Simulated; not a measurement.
# Ba2Zn2F8, PBEsol: a self-consistent calculation at fixed positions

Program: an electronic-structure code (development build), plane waves with its own PAW datasets. The cell is a slab in vacuum. It was generated, and needn't be a real material.

## Input

Lengths are in Å, energies in eV and positions fractional. Keys for the starting density, mixing and convergence are left out.

```yaml
crystal:
  lattice:
    - [4.064103, 0.0, 0.0]
    - [0.068505, -5.62547, 0.0]
    - [0.0, 0.0, 19.027057]
  atoms:
    - { symbol: Ba, position: [0.006075, 0.570764, 0.106825] }
    - { symbol: Ba, position: [0.533516, 0.060857, 0.263609] }
    - { symbol: Zn, position: [0.504248, 0.001636, 0.05664] }
    - { symbol: Zn, position: [0.011135, 0.485637, 0.315204] }
    - { symbol: F, position: [0.552064, 0.83566, 0.147066] }
    - { symbol: F, position: [0.046174, 0.279264, 0.223487] }
    - { symbol: F, position: [0.534895, 0.316093, 0.124589] }
    - { symbol: F, position: [0.088968, 0.756526, 0.23969] }
    - { symbol: F, position: [0.531995, 0.708585, 0.024546] }
    - { symbol: F, position: [0.016905, 0.184436, 0.354929] }
    - { symbol: F, position: [0.994012, 0.975057, 0.048176] }
    - { symbol: F, position: [0.587036, 0.555802, 0.31472] }
kpoints:
  mp_grid: { grid: [5, 3, 1], shift: [0.5, 0.0, 0.0] }
magnetization:
  spin_polarized: false
scf:
  occupations: { method: fermi_dirac }
  lower_state_search: "off"
hamiltonian:
  pseudopotentials: { kind: paw }
  xc: pbesol
basis:
  ecutwfc: 420
```

## Result

- Free energy: -24702.5317 eV per cell, -2058.5443 eV per atom (its zero depends on the PAW datasets)
- Energy extrapolated to zero smearing: -24702.5317 eV per cell
- Valence electrons: 100
- k-points at the start of the run: 8
- Spin: not polarised

Electrons near each atom are the smooth valence density's integral over a sphere (radii in Å: Ba 1.40, Zn 1.40, F 0.96). The spheres may overlap, only waves up to 11 Å⁻¹ are summed, and the values aren't ionic charges.

| Atom | Electrons |
|---|---|
| Ba 1 | 7.44 |
| Ba 2 | 7.41 |
| Zn 3 | 11.92 |
| Zn 4 | 11.96 |
| F 5 | 6.74 |
| F 6 | 6.72 |
| F 7 | 6.69 |
| F 8 | 6.69 |
| F 9 | 6.76 |
| F 10 | 6.70 |
| F 11 | 6.71 |
| F 12 | 6.73 |

Long-wave Fourier components of the smooth valence density, as its integral over the cell times exp(-iG·r), in electrons:

| h k l | d, Å | Re | Im |
|---|---|---|---|
| 0 0 1 | 19.027 | 30.4 | -70.0 |
| 0 0 2 | 9.514 | -15.3 | -17.2 |
| 0 0 3 | 6.342 | 20.9 | -8.64 |
| 0 1 0 | 5.625 | 1.29 | 2.78 |
| 0 1 1 | 5.395 | 11.1 | 16.9 |
| 0 1 -1 | 5.395 | 16.3 | 6.21 |
| 0 1 2 | 4.842 | 23.0 | -4.20 |
| 0 1 -2 | 4.842 | 6.02 | 20.9 |
| 0 0 4 | 4.757 | 1.96 | -35.0 |
| 0 1 3 | 4.208 | -0.67 | -8.28 |
| 0 1 -3 | 4.208 | -4.36 | 10.6 |
| 1 0 0 | 4.064 | 0.39 | 2.84 |
| 1 0 1 | 3.974 | -15.7 | -4.14 |
| 1 0 -1 | 3.974 | -17.0 | 9.06 |

This state isn't known to be the ground state.
